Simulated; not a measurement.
# Ca2C2F6, r2SCAN: a self-consistent calculation at fixed positions

Program: an electronic-structure code (development build), plane waves with its own PAW datasets. The cell is a known structure type with other elements put in, at an estimated volume. It was generated, and needn't be a real material.

## Input

Lengths are in Å, energies in eV and positions fractional. Keys for the starting density, mixing and convergence are left out.

```yaml
crystal:
  lattice:
    - [5.285577, 0.0, 0.0]
    - [-2.642788, 4.577445, 0.0]
    - [0.0, -3.051627, 6.024277]
  atoms:
    - { symbol: Ca, position: [0.0, 0.0, 0.0] }
    - { symbol: Ca, position: [0.5, 0.0, 0.5] }
    - { symbol: C, position: [0.25, 0.5, 0.75] }
    - { symbol: C, position: [0.75, 0.5, 0.25] }
    - { symbol: F, position: [0.5, 0.5, 0.75] }
    - { symbol: F, position: [0.25, 0.75, 0.75] }
    - { symbol: F, position: [0.0, 0.25, 0.75] }
    - { symbol: F, position: [0.5, 0.5, 0.25] }
    - { symbol: F, position: [0.75, 0.25, 0.25] }
    - { symbol: F, position: [0.0, 0.75, 0.25] }
kpoints:
  mp_grid: { grid: [4, 5, 3], shift: [0.5, 0.5, 0.5] }
magnetization:
  spin_polarized: false
scf:
  occupations: { method: cold, width: 0.0604 }
  lower_state_search: "off"
hamiltonian:
  pseudopotentials: { kind: paw }
  xc: r2scan
basis:
  ecutwfc: 500
```

## Result

- Free energy: -8991.6807 eV per cell, -899.1681 eV per atom (its zero depends on the PAW datasets)
- Energy extrapolated to zero smearing: -8991.6798 eV per cell
- Valence electrons: 70
- k-points at the start of the run: 30
- Spin: not polarised

Electrons near each atom are the smooth valence density's integral over a sphere (radii in Å: Ca 1.40, C 1.06, F 0.96). The spheres may overlap, only waves up to 11 Å⁻¹ are summed, and the values aren't ionic charges.

| Atom | Electrons |
|---|---|
| Ca 1 | 8.31 |
| Ca 2 | 8.31 |
| C 3 | 5.79 |
| C 4 | 5.79 |
| F 5 | 6.94 |
| F 6 | 6.94 |
| F 7 | 6.94 |
| F 8 | 6.94 |
| F 9 | 6.94 |
| F 10 | 6.94 |

Long-wave Fourier components of the smooth valence density, as its integral over the cell times exp(-iG·r), in electrons:

| h k l | d, Å | Re | Im |
|---|---|---|---|
| 0 1 0 | 4.083 | -4.22 | 0.00 |
| 1 0 -1 | 4.083 | -4.21 | 0.00 |
| 1 -1 1 | 4.083 | -4.23 | 0.00 |
| 0 1 -2 | 3.216 | 27.1 | 0.00 |
| 1 -1 -1 | 3.216 | 27.1 | 0.00 |
| 1 0 1 | 3.216 | 27.1 | 0.00 |
| 0 0 2 | 3.012 | -24.7 | 0.00 |
| 1 1 -1 | 2.643 | 4.02 | 0.00 |
| 1 -2 1 | 2.643 | 4.02 | 0.00 |
| 2 -1 0 | 2.643 | 4.03 | 0.00 |
| 1 1 0 | 2.420 | 19.1 | 0.00 |
| 1 1 -2 | 2.420 | -19.1 | 0.00 |
| 1 -2 0 | 2.420 | -19.1 | 0.00 |
| 1 -2 2 | 2.420 | 19.1 | 0.00 |

This state isn't known to be the ground state.
